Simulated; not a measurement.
# CsP3Zn4, B3LYP: a self-consistent calculation at fixed positions

Program: an electronic-structure code (development build), plane waves with its own PAW datasets. The cell is strained, with displaced atoms. It was generated, and needn't be a real material.

## Input

Lengths are in Å, energies in eV and positions fractional. Keys for the starting density, mixing and convergence are left out.

```yaml
crystal:
  lattice:
    - [4.142893, -0.049059, -0.012507]
    - [-0.049059, 4.124948, -0.011807]
    - [-0.031633, -0.029863, 10.310337]
  atoms:
    - { symbol: Cs, position: [0.00897, 0.00201, 0.494194] }
    - { symbol: P, position: [0.507706, 0.499474, 0.279235] }
    - { symbol: P, position: [0.499146, 0.495575, 0.724679] }
    - { symbol: P, position: [0.994061, 0.003095, 0.998531] }
    - { symbol: Zn, position: [0.998514, 0.497032, 0.151703] }
    - { symbol: Zn, position: [0.498371, 9.3e-05, 0.15053] }
    - { symbol: Zn, position: [0.993886, 0.498224, 0.846505] }
    - { symbol: Zn, position: [0.495327, 0.997022, 0.845122] }
kpoints:
  mp_grid: { grid: [3, 3, 1], shift: [0, 0, 0] }
magnetization:
  spin_polarized: false
scf:
  occupations: { method: fermi_dirac }
hamiltonian:
  pseudopotentials: { kind: paw }
  xc: b3lyp
basis:
  ecutwfc: 420
```

## Result

The hybrid ran on the mesh above. Its free energy and density were then corrected to a 4×5×2 mesh, by adding the change that a BLYP run showed between the two meshes.

- Free energy: -21277.9259 eV per cell, -2659.7407 eV per atom (its zero depends on the PAW datasets)
- Valence electrons: 72
- k-points at the start of the run: 5
- Spin: not polarised

Electrons near each atom are the smooth valence density's integral over a sphere (radii in Å: Cs 1.40, P 1.39, Zn 1.40). The spheres may overlap, only waves up to 11 Å⁻¹ are summed, and the values aren't ionic charges.

| Atom | Electrons |
|---|---|
| Cs 1 | 6.70 |
| P 2 | 4.57 |
| P 3 | 4.59 |
| P 4 | 4.74 |
| Zn 5 | 11.28 |
| Zn 6 | 11.28 |
| Zn 7 | 11.31 |
| Zn 8 | 11.31 |

Long-wave Fourier components of the smooth valence density, as its integral over the cell times exp(-iG·r), in electrons:

| h k l | d, Å | Re | Im |
|---|---|---|---|
| 0 0 1 | 10.310 | 21.5 | 0.02 |
| 0 0 2 | 5.155 | -11.6 | 0.39 |
| 1 0 0 | 4.142 | 1.63 | 0.06 |
| 0 1 0 | 4.124 | 1.63 | -0.33 |
| 1 0 -1 | 3.852 | -0.71 | 0.62 |
| 0 1 -1 | 3.837 | -0.53 | 0.01 |
| 1 0 1 | 3.835 | -0.58 | 0.14 |
| 0 1 1 | 3.821 | -0.81 | -0.12 |
| 0 0 3 | 3.437 | -33.9 | -1.43 |
| 1 0 -2 | 3.239 | 9.80 | -0.51 |
| 0 1 -2 | 3.230 | 9.83 | -0.09 |
| 1 0 2 | 3.219 | 9.46 | 0.07 |
| 0 1 2 | 3.211 | 9.26 | 0.10 |
| 1 -1 0 | 2.958 | -25.1 | -0.49 |

This state isn't known to be the ground state.
